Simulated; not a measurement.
# TmRe3, PBE +U: a self-consistent calculation at fixed positions

Program: an electronic-structure code (development build), plane waves with its own PAW datasets. The cell is a known structure type with other elements put in, at an estimated volume. It was generated, and needn't be a real material.

## Input

Lengths are in Å, energies in eV and positions fractional. Keys for the starting density, mixing and convergence are left out.

```yaml
crystal:
  lattice:
    - [3.96504007, 0.0, 0.0]
    - [0.0, 3.96504007, 0.0]
    - [0.0, 0.0, 3.96504007]
  atoms:
    - { symbol: Tm, position: [0.0, 0.0, 0.0], spin: 2.0 }
    - { symbol: Re, position: [0.0, 0.5, 0.5], spin: -2.0 }
    - { symbol: Re, position: [0.5, 0.0, 0.5], spin: 2.0 }
    - { symbol: Re, position: [0.5, 0.5, 0.0], spin: -2.0 }
kpoints:
  mp_grid: { grid: [5, 5, 5], shift: [0.0, 0.0, 0.0] }
magnetization:
  spin_polarized: true
scf:
  occupations: { method: fermi_dirac }
hamiltonian:
  pseudopotentials: { kind: paw }
  xc: pbe
  hubbard:
    projectors: all-electron-ortho-atomic
    sites:
      - { species: Re, l: d, u_eff: 3.03 }
      - { species: Tm, l: f, u_eff: 2.55 }
basis:
  ecutwfc: 420
```

## Result

- Free energy: -45501.2770 eV per cell, -11375.3192 eV per atom (its zero depends on the PAW datasets)
- Energy extrapolated to zero smearing: -45501.2084 eV per cell
- Valence electrons: 68
- k-points at the start of the run: 63 (the crystal's symmetry wasn't imposed)
- Spin: collinear
- Total spin moment of the cell: about 2.5 μB

Electrons near each atom are the smooth valence density's integral over a sphere (radii in Å: Tm 1.40, Re 1.40). The spheres may overlap, only waves up to 11 Å⁻¹ are summed, and the values aren't ionic charges. The spin moments are the program's own, from other spheres that don't overlap.

| Atom | Electrons | Spin moment, μB |
|---|---|---|
| Tm 1 | 21.51 | 1.86 |
| Re 2 | 13.91 | -0.35 |
| Re 3 | 13.87 | 1.20 |
| Re 4 | 13.91 | -0.35 |

Long-wave Fourier components of the smooth valence density, as its integral over the cell times exp(-iG·r), in electrons:

| h k l | d, Å | Re | Im |
|---|---|---|---|
| 0 0 1 | 3.965 | 7.63 | 0.00 |
| 0 1 0 | 3.965 | 7.57 | 0.00 |
| 1 0 0 | 3.965 | 7.63 | 0.00 |
| 0 1 1 | 2.804 | 7.39 | 0.00 |
| 0 1 -1 | 2.804 | 7.38 | 0.00 |
| 1 0 1 | 2.804 | 7.37 | 0.00 |
| 1 0 -1 | 2.804 | 7.37 | 0.00 |
| 1 1 0 | 2.804 | 7.38 | 0.00 |
| 1 -1 0 | 2.804 | 7.39 | 0.00 |
| 1 1 1 | 2.289 | 30.1 | 0.00 |
| 1 1 -1 | 2.289 | 30.1 | 0.00 |
| 1 -1 1 | 2.289 | 30.1 | 0.00 |
| 1 -1 -1 | 2.289 | 30.1 | 0.00 |
| 0 0 2 | 1.982 | 24.6 | 0.00 |

This state isn't known to be the ground state. An open f shell has many self-consistent states, and a run often ends in a higher one.
